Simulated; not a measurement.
# CsMgCl3, PBEsol: a self-consistent calculation at fixed positions

Program: an electronic-structure code (development build), plane waves with its own PAW datasets. The cell is a known structure type with other elements put in, then strained and with its atoms displaced. It was generated, and needn't be a real material.

## Input

Lengths are in Å, energies in eV and positions fractional. Keys for the starting density, mixing and convergence are left out.

```yaml
crystal:
  lattice:
    - [5.394305, -0.049851, 0.04503]
    - [-0.049851, 5.597124, 0.048089]
    - [0.04528, 0.048355, 5.309552]
  atoms:
    - { symbol: Cs, position: [0.025033, 0.022399, 0.998862] }
    - { symbol: Mg, position: [0.450048, 0.498313, 0.510648] }
    - { symbol: Cl, position: [0.524265, 0.482051, 0.950422] }
    - { symbol: Cl, position: [0.991293, 0.483614, 0.508843] }
    - { symbol: Cl, position: [0.473175, 0.023365, 0.512563] }
kpoints:
  mp_grid: { grid: [4, 3, 4], shift: [0.5, 0.5, 0.5] }
magnetization:
  spin_polarized: false
scf:
  occupations: { method: fermi_dirac, width: 0.0412 }
  lower_state_search: "off"
hamiltonian:
  pseudopotentials: { kind: paw }
  xc: pbesol
basis:
  ecutwfc: 420
```

## Result

- Free energy: -10689.3215 eV per cell, -2137.8643 eV per atom (its zero depends on the PAW datasets)
- Energy extrapolated to zero smearing: -10689.3215 eV per cell
- Valence electrons: 40
- k-points at the start of the run: 24
- Spin: not polarised

Electrons near each atom are the smooth valence density's integral over a sphere (radii in Å: Cs 1.40, Mg 1.40, Cl 1.28). The spheres may overlap, only waves up to 11 Å⁻¹ are summed, and the values aren't ionic charges.

| Atom | Electrons |
|---|---|
| Cs 1 | 6.67 |
| Mg 2 | 8.74 |
| Cl 3 | 6.21 |
| Cl 4 | 6.19 |
| Cl 5 | 6.18 |

Long-wave Fourier components of the smooth valence density, as its integral over the cell times exp(-iG·r), in electrons:

| h k l | d, Å | Re | Im |
|---|---|---|---|
| 0 1 0 | 5.596 | -8.13 | -3.13 |
| 1 0 0 | 5.393 | -7.59 | -3.39 |
| 0 0 1 | 5.308 | -8.31 | 3.20 |
| 1 -1 0 | 3.919 | 7.17 | -0.25 |
| 0 1 1 | 3.886 | 7.89 | -1.74 |
| 1 1 0 | 3.848 | 6.82 | 0.19 |
| 0 1 -1 | 3.817 | 7.33 | 2.01 |
| 1 0 1 | 3.816 | 7.11 | 0.86 |
| 1 0 -1 | 3.751 | 7.04 | 4.91 |
| 1 -1 -1 | 3.153 | 7.09 | -3.32 |
| 1 -1 1 | 3.153 | 7.56 | -0.96 |
| 1 1 1 | 3.152 | 7.43 | -1.58 |
| 1 1 -1 | 3.080 | 7.14 | -3.90 |
| 0 2 0 | 2.798 | 18.5 | -0.12 |

This state isn't known to be the ground state.
